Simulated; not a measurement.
# Ge6NbCo6, r2SCAN: a self-consistent calculation at fixed positions

Program: an electronic-structure code (development build), plane waves with its own PAW datasets. The cell is a known structure type with other elements put in, at an estimated volume. It was generated, and needn't be a real material.

## Input

Lengths are in Å, energies in eV and positions fractional. Keys for the starting density, mixing and convergence are left out.

```yaml
crystal:
  lattice:
    - [2.524231, 4.372091, 0.0]
    - [-2.524231, 4.372091, 0.0]
    - [0.0, 0.0, 7.788656]
  atoms:
    - { symbol: Ge, position: [0.3333, 0.3334, 0.0] }
    - { symbol: Ge, position: [0.6666, 0.6667, 0.0] }
    - { symbol: Ge, position: [0.0, 0.0, 0.3418] }
    - { symbol: Ge, position: [0.0, 0.0, 0.6582] }
    - { symbol: Nb, position: [0.0, 0.0, 0.0] }
    - { symbol: Co, position: [0.5, 0.5, 0.2491] }
    - { symbol: Co, position: [0.5, 0.0, 0.2491] }
    - { symbol: Co, position: [0.0, 0.5, 0.2491] }
    - { symbol: Co, position: [0.0, 0.5, 0.7509] }
    - { symbol: Co, position: [0.5, 0.0, 0.7509] }
    - { symbol: Co, position: [0.5, 0.5, 0.7509] }
    - { symbol: Ge, position: [0.3333, 0.3334, 0.5] }
    - { symbol: Ge, position: [0.6666, 0.6667, 0.5] }
kpoints:
  mp_grid: { grid: [4, 4, 3], shift: [0.0, 0.0, 0.0] }
magnetization:
  spin_polarized: false
scf:
  occupations: { method: fermi_dirac, width: 0.1306 }
  lower_state_search: "off"
hamiltonian:
  pseudopotentials: { kind: paw }
  xc: r2scan
basis:
  ecutwfc: 500
```

## Result

- Free energy: -61171.6049 eV per cell, -4705.5081 eV per atom (its zero depends on the PAW datasets)
- Energy extrapolated to zero smearing: -61171.3741 eV per cell
- Valence electrons: 199
- k-points at the start of the run: 14
- Spin: not polarised

Electrons near each atom are the smooth valence density's integral over a sphere (radii in Å: Ge 1.40, Nb 1.40, Co 1.39). The spheres may overlap, only waves up to 11 Å⁻¹ are summed, and the values aren't ionic charges.

| Atom | Electrons |
|---|---|
| Ge 1 | 13.44 |
| Ge 2 | 13.44 |
| Ge 3 | 13.15 |
| Ge 4 | 13.15 |
| Nb 5 | 11.25 |
| Co 6 | 17.14 |
| Co 7 | 17.14 |
| Co 8 | 17.14 |
| Co 9 | 17.14 |
| Co 10 | 17.14 |
| Co 11 | 17.14 |
| Ge 12 | 13.35 |
| Ge 13 | 13.35 |

Long-wave Fourier components of the smooth valence density, as its integral over the cell times exp(-iG·r), in electrons:

| h k l | d, Å | Re | Im |
|---|---|---|---|
| 0 0 1 | 7.789 | -2.08 | 0.00 |
| 0 1 0 | 4.372 | -20.0 | 0.01 |
| 1 0 0 | 4.372 | -20.0 | -0.01 |
| 1 1 0 | 4.372 | -20.0 | 0.00 |
| 0 0 2 | 3.894 | -41.2 | 0.00 |
| 0 1 1 | 3.812 | -3.60 | 0.00 |
| 0 1 -1 | 3.812 | -3.60 | 0.00 |
| 1 0 1 | 3.812 | -3.60 | 0.00 |
| 1 0 -1 | 3.812 | -3.60 | 0.00 |
| 1 1 1 | 3.812 | -3.60 | 0.00 |
| 1 1 -1 | 3.812 | -3.60 | 0.00 |
| 0 1 2 | 2.908 | 4.67 | 0.01 |
| 0 1 -2 | 2.908 | 4.67 | 0.01 |
| 1 0 2 | 2.908 | 4.67 | -0.01 |

This state isn't known to be the ground state.
